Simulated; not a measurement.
# Rh11NiNd4B4, a composed functional: a self-consistent calculation at fixed positions

Program: an electronic-structure code (development build), plane waves with its own PAW datasets. The cell is a crystal's, with a point defect. It was generated, and needn't be a real material.

## Input

Lengths are in Å, energies in eV and positions fractional. Keys for the starting density, mixing and convergence are left out.

```yaml
crystal:
  lattice:
    - [8.668252, 4.238923, -0.008393]
    - [0.029093, 8.41966, -0.010277]
    - [-0.001627, -0.005138, 4.270433]
  atoms:
    - { symbol: Rh, position: [0.998491, 0.252642, 0.491516] }
    - { symbol: Rh, position: [0.00126, 0.749728, 0.49549] }
    - { symbol: Rh, position: [0.487187, 0.995885, 0.490025] }
    - { symbol: Rh, position: [0.511285, 0.499654, 0.522762] }
    - { symbol: Rh, position: [0.242781, 0.379564, 0.48] }
    - { symbol: Rh, position: [0.249912, 0.862483, 0.532204] }
    - { symbol: Rh, position: [0.738626, 0.12598, 0.511421] }
    - { symbol: Rh, position: [0.738307, 0.622087, 0.531265] }
    - { symbol: Rh, position: [0.247815, 0.121601, 0.99435] }
    - { symbol: Rh, position: [0.241704, 0.638664, 0.007809] }
    - { symbol: Ni, position: [0.754891, 0.367018, 0.974179] }
    - { symbol: Rh, position: [0.756691, 0.882854, 0.021797] }
    - { symbol: Nd, position: [0.993491, 0.996546, 0.992749] }
    - { symbol: Nd, position: [0.013287, 0.489929, 0.986322] }
    - { symbol: Nd, position: [0.491644, 0.256547, 0.016209] }
    - { symbol: Nd, position: [0.498072, 0.734911, 0.975517] }
    - { symbol: B, position: [0.250794, 0.115257, 0.477142] }
    - { symbol: B, position: [0.241268, 0.621242, 0.529117] }
    - { symbol: B, position: [0.748166, 0.371094, 0.510367] }
    - { symbol: B, position: [0.750335, 0.882378, 0.485945] }
kpoints:
  mp_grid: { grid: [2, 3, 4], shift: [0.5, 0.5, 0.0] }
magnetization:
  spin_polarized: false
scf:
  occupations: { method: gaussian, width: 0.1069 }
  lower_state_search: "off"
hamiltonian:
  pseudopotentials: { kind: paw }
  xc: { exchange: { pbe: 0.66, slater: 0.34 }, correlation: pbesol }
basis:
  ecutwfc: 420
```

## Result

- Free energy: -105323.8058 eV per cell, -5266.1903 eV per atom (its zero depends on the PAW datasets)
- Energy extrapolated to zero smearing: -105323.4198 eV per cell
- Valence electrons: 273
- k-points at the start of the run: 12
- Spin: not polarised

Electrons near each atom are the smooth valence density's integral over a sphere (radii in Å: Rh 1.40, Ni 1.38, Nd 1.40, B 1.15). The spheres may overlap, only waves up to 11 Å⁻¹ are summed, and the values aren't ionic charges.

| Atom | Electrons |
|---|---|
| Rh 1 | 16.31 |
| Rh 2 | 16.41 |
| Rh 3 | 16.33 |
| Rh 4 | 16.41 |
| Rh 5 | 16.44 |
| Rh 6 | 16.44 |
| Rh 7 | 16.47 |
| Rh 8 | 16.33 |
| Rh 9 | 16.39 |
| Rh 10 | 16.44 |
| Ni 11 | 17.67 |
| Rh 12 | 16.39 |
| Nd 13 | 11.62 |
| Nd 14 | 11.61 |
| Nd 15 | 11.58 |
| Nd 16 | 11.65 |
| B 17 | 3.23 |
| B 18 | 3.31 |
| B 19 | 3.23 |
| B 20 | 3.23 |

Long-wave Fourier components of the smooth valence density, as its integral over the cell times exp(-iG·r), in electrons:

| h k l | d, Å | Re | Im |
|---|---|---|---|
| 1 0 0 | 8.654 | 0.84 | -0.21 |
| 1 1 0 | 7.591 | 5.33 | -1.59 |
| 0 1 0 | 7.551 | -1.82 | -0.34 |
| 2 1 0 | 4.774 | -0.04 | 9.42 |
| 1 -1 0 | 4.744 | -4.31 | -0.81 |
| 2 0 0 | 4.327 | -26.7 | -4.35 |
| 0 0 1 | 4.270 | -22.0 | 6.82 |
| 1 2 0 | 4.210 | -26.6 | 7.74 |
| 1 0 -1 | 3.831 | 6.22 | 2.88 |
| 1 0 1 | 3.828 | -0.46 | -0.54 |
| 2 2 0 | 3.796 | -4.14 | -2.39 |
| 0 2 0 | 3.776 | -2.32 | 3.90 |
| 1 1 -1 | 3.726 | -5.96 | -6.22 |
| 0 1 -1 | 3.720 | 3.28 | 1.38 |

This state isn't known to be the ground state.
